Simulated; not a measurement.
# Ir2Hg2, PBE: a self-consistent calculation at fixed positions

Program: an electronic-structure code (development build), plane waves with its own PAW datasets. The cell is a known structure type with other elements put in, then strained and with its atoms displaced. It was generated, and needn't be a real material.

## Input

Lengths are in Å, energies in eV and positions fractional. Keys for the starting density, mixing and convergence are left out.

```yaml
crystal:
  lattice:
    - [4.322795, 0.032849, 0.115039]
    - [0.032849, 4.479938, 0.098526]
    - [0.085598, 0.073311, 3.175781]
  atoms:
    - { symbol: Ir, position: [0.054869, 0.534823, 0.494155] }
    - { symbol: Ir, position: [0.430818, 0.970908, 0.480708] }
    - { symbol: Hg, position: [0.941853, 0.04559, 0.016381] }
    - { symbol: Hg, position: [0.427457, 0.593668, 0.968087] }
kpoints:
  mp_grid: { grid: [4, 4, 6], shift: [0.5, 0.0, 0.0] }
magnetization:
  spin_polarized: false
scf:
  occupations: { method: fermi_dirac }
  lower_state_search: "off"
hamiltonian:
  pseudopotentials: { kind: paw }
  xc: pbe
basis:
  ecutwfc: 420
```

## Result

- Free energy: -51488.8934 eV per cell, -12872.2234 eV per atom (its zero depends on the PAW datasets)
- Energy extrapolated to zero smearing: -51488.8390 eV per cell
- Valence electrons: 74
- k-points at the start of the run: 48
- Spin: not polarised

Electrons near each atom are the smooth valence density's integral over a sphere (radii in Å: Ir 1.40, Hg 1.40). The spheres may overlap, only waves up to 11 Å⁻¹ are summed, and the values aren't ionic charges.

| Atom | Electrons |
|---|---|
| Ir 1 | 16.56 |
| Ir 2 | 16.57 |
| Hg 3 | 19.01 |
| Hg 4 | 19.81 |

Long-wave Fourier components of the smooth valence density, as its integral over the cell times exp(-iG·r), in electrons:

| h k l | d, Å | Re | Im |
|---|---|---|---|
| 0 1 0 | 4.476 | 2.15 | 9.60 |
| 1 0 0 | 4.318 | 1.03 | -11.2 |
| 0 0 1 | 3.170 | 4.76 | -0.41 |
| 1 1 0 | 3.128 | 8.39 | -1.14 |
| 1 -1 0 | 3.087 | -3.57 | 17.6 |
| 0 1 1 | 2.643 | 0.28 | -4.25 |
| 1 0 1 | 2.623 | 1.04 | 3.34 |
| 0 1 -1 | 2.534 | 2.72 | 2.92 |
| 1 0 -1 | 2.493 | -0.57 | 7.63 |
| 1 1 1 | 2.308 | 30.5 | 1.64 |
| 0 2 0 | 2.238 | 23.9 | -13.7 |
| 1 -1 1 | 2.220 | 23.7 | 15.1 |
| 1 -1 -1 | 2.204 | 25.7 | 12.5 |
| 2 0 0 | 2.159 | 20.9 | 13.4 |

This state isn't known to be the ground state.
